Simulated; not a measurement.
# FeSnAg2S4, r2SCAN +U: a self-consistent calculation at fixed positions

Program: an electronic-structure code (development build), plane waves with its own PAW datasets. The cell is strained, with displaced atoms. It was generated, and needn't be a real material.

## Input

Lengths are in Å, energies in eV and positions fractional. Keys for the starting density, mixing and convergence are left out.

```yaml
crystal:
  lattice:
    - [0.019988, 5.523804, -0.01999]
    - [5.593539, 0.019988, 0.089343]
    - [2.721468, 2.790981, -5.332272]
  atoms:
    - { symbol: Fe, position: [0.976483, 0.985916, 0.010488] }
    - { symbol: Sn, position: [0.489618, 0.493104, 0.001763] }
    - { symbol: Ag, position: [0.260792, 0.747092, 0.490886] }
    - { symbol: Ag, position: [0.741595, 0.254037, 0.508326] }
    - { symbol: S, position: [0.372278, 0.374742, 0.742997] }
    - { symbol: S, position: [0.63582, 0.102023, 0.257945] }
    - { symbol: S, position: [0.895787, 0.88957, 0.732466] }
    - { symbol: S, position: [0.115789, 0.646954, 0.256846] }
kpoints:
  mp_grid: { grid: [4, 4, 4], shift: [0.0, 0.0, 0.0] }
magnetization:
  spin_polarized: true
scf:
  occupations: { method: tetrahedron }
hamiltonian:
  pseudopotentials: { kind: paw }
  xc: r2scan
  hubbard:
    projectors: all-electron-ortho-atomic
    sites: [{ species: Fe, l: d, u_eff: 6.56 }]
basis:
  ecutwfc: 500
```

## Result

- Free energy: -29355.8055 eV per cell, -3669.4757 eV per atom (its zero depends on the PAW datasets)
- Valence electrons: 92
- k-points at the start of the run: 36
- Spin: collinear
- Total spin moment of the cell: about 4.0 μB

Electrons near each atom are the smooth valence density's integral over a sphere (radii in Å: Fe 1.40, Sn 1.40, Ag 1.40, S 1.32). The spheres may overlap, only waves up to 11 Å⁻¹ are summed, and the values aren't ionic charges. The spin moments are the program's own, from other spheres that don't overlap.

| Atom | Electrons | Spin moment, μB |
|---|---|---|
| Fe 1 | 15.38 | 3.46 |
| Sn 2 | 12.24 | 0.01 |
| Ag 3 | 18.51 | 0.02 |
| Ag 4 | 18.39 | 0.01 |
| S 5 | 5.62 | 0.02 |
| S 6 | 5.60 | 0.02 |
| S 7 | 5.54 | 0.02 |
| S 8 | 5.60 | 0.01 |

Eigenvalues of the Hubbard occupation matrices (spin up; spin down):

- Fe 1 3d: 0.99 0.99 0.99 1.00 1.00; 0.04 0.06 0.08 0.11 0.97

Long-wave Fourier components of the smooth valence density, as its integral over the cell times exp(-iG·r), in electrons:

| h k l | d, Å | Re | Im |
|---|---|---|---|
| 0 0 1 | 5.365 | -8.76 | -1.13 |
| 0 1 0 | 5.025 | 3.21 | 1.34 |
| 1 0 1 | 4.926 | 3.60 | 0.35 |
| 1 0 0 | 4.896 | 1.58 | 1.25 |
| 0 1 1 | 4.895 | 6.16 | -0.85 |
| 1 1 1 | 3.944 | -7.39 | 3.21 |
| 1 -1 0 | 3.915 | -6.92 | 1.07 |
| 1 -1 1 | 3.205 | 46.6 | 11.7 |
| 1 1 0 | 3.204 | 46.8 | 15.1 |
| 1 1 2 | 3.152 | 45.7 | -9.69 |
| 1 -1 -1 | 3.122 | 45.2 | -9.63 |
| 0 1 -1 | 3.058 | 1.33 | 1.58 |
| 1 0 2 | 3.012 | 4.17 | -0.39 |
| 1 0 -1 | 2.992 | 5.23 | 1.61 |

This state isn't known to be the ground state.
